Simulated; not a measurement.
# K2S2Au2, a composed functional: a self-consistent calculation at fixed positions

Program: an electronic-structure code (development build), plane waves with its own PAW datasets. The cell is a known structure type with other elements put in, then strained and with its atoms displaced. It was generated, and needn't be a real material.

## Input

Lengths are in Å, energies in eV and positions fractional. Keys for the starting density, mixing and convergence are left out.

```yaml
crystal:
  lattice:
    - [3.24027, 3.888241, -0.056953]
    - [3.082995, -3.762253, 0.008786]
    - [0.049485, 0.054103, -6.34218]
  atoms:
    - { symbol: K, position: [0.379714, 0.629207, 0.756008] }
    - { symbol: K, position: [0.636194, 0.36167, 0.249281] }
    - { symbol: S, position: [0.781483, 0.226222, 0.754694] }
    - { symbol: S, position: [0.20948, 0.777503, 0.246195] }
    - { symbol: Au, position: [0.001062, 0.011475, 0.002893] }
    - { symbol: Au, position: [0.003917, 0.993872, 0.501823] }
kpoints:
  mp_grid: { grid: [2, 2, 2], shift: [0, 0, 0] }
magnetization:
  spin_polarized: false
scf:
  occupations: { method: cold, width: 0.019 }
hamiltonian:
  pseudopotentials: { kind: paw }
  xc: { preset: r2scan0, exx: 0.313 }
basis:
  ecutwfc: 500
```

## Result

The hybrid ran on the mesh above. Its free energy and density were then corrected to a 4×4×3 mesh, by adding the change that an r2SCAN run showed between the two meshes.

- Free energy: -31220.7169 eV per cell, -5203.4528 eV per atom (its zero depends on the PAW datasets)
- Valence electrons: 68
- k-points at the start of the run: 8
- Spin: not polarised

Electrons near each atom are the smooth valence density's integral over a sphere (radii in Å: K 1.40, S 1.32, Au 1.40). The spheres may overlap, only waves up to 11 Å⁻¹ are summed, and the values aren't ionic charges.

| Atom | Electrons |
|---|---|
| K 1 | 7.84 |
| K 2 | 7.85 |
| S 3 | 5.49 |
| S 4 | 5.54 |
| Au 5 | 18.03 |
| Au 6 | 18.03 |

Long-wave Fourier components of the smooth valence density, as the integral over the cell of the density times exp(-iG·r), in electrons:

| h k l | d, Å | Re | Im |
|---|---|---|---|
| 0 0 1 | 6.341 | 0.60 | -0.11 |
| 1 0 0 | 4.970 | 24.0 | 0.05 |
| 0 1 0 | 4.777 | 23.4 | -0.81 |
| 1 0 1 | 3.955 | 1.32 | -0.61 |
| 1 0 -1 | 3.869 | -1.66 | 0.88 |
| 1 -1 0 | 3.822 | 20.0 | -0.18 |
| 0 1 1 | 3.817 | -1.96 | -1.86 |
| 0 1 -1 | 3.814 | 1.62 | -0.99 |
| 1 -1 1 | 3.298 | -13.2 | 2.49 |
| 1 -1 -1 | 3.250 | 12.7 | 1.13 |
| 0 0 2 | 3.171 | 8.11 | -0.35 |
| 1 1 0 | 3.159 | 40.4 | -0.93 |
| 1 1 1 | 2.845 | 0.90 | -1.12 |
| 1 1 -1 | 2.811 | -0.30 | -0.94 |

This state isn't known to be the ground state.
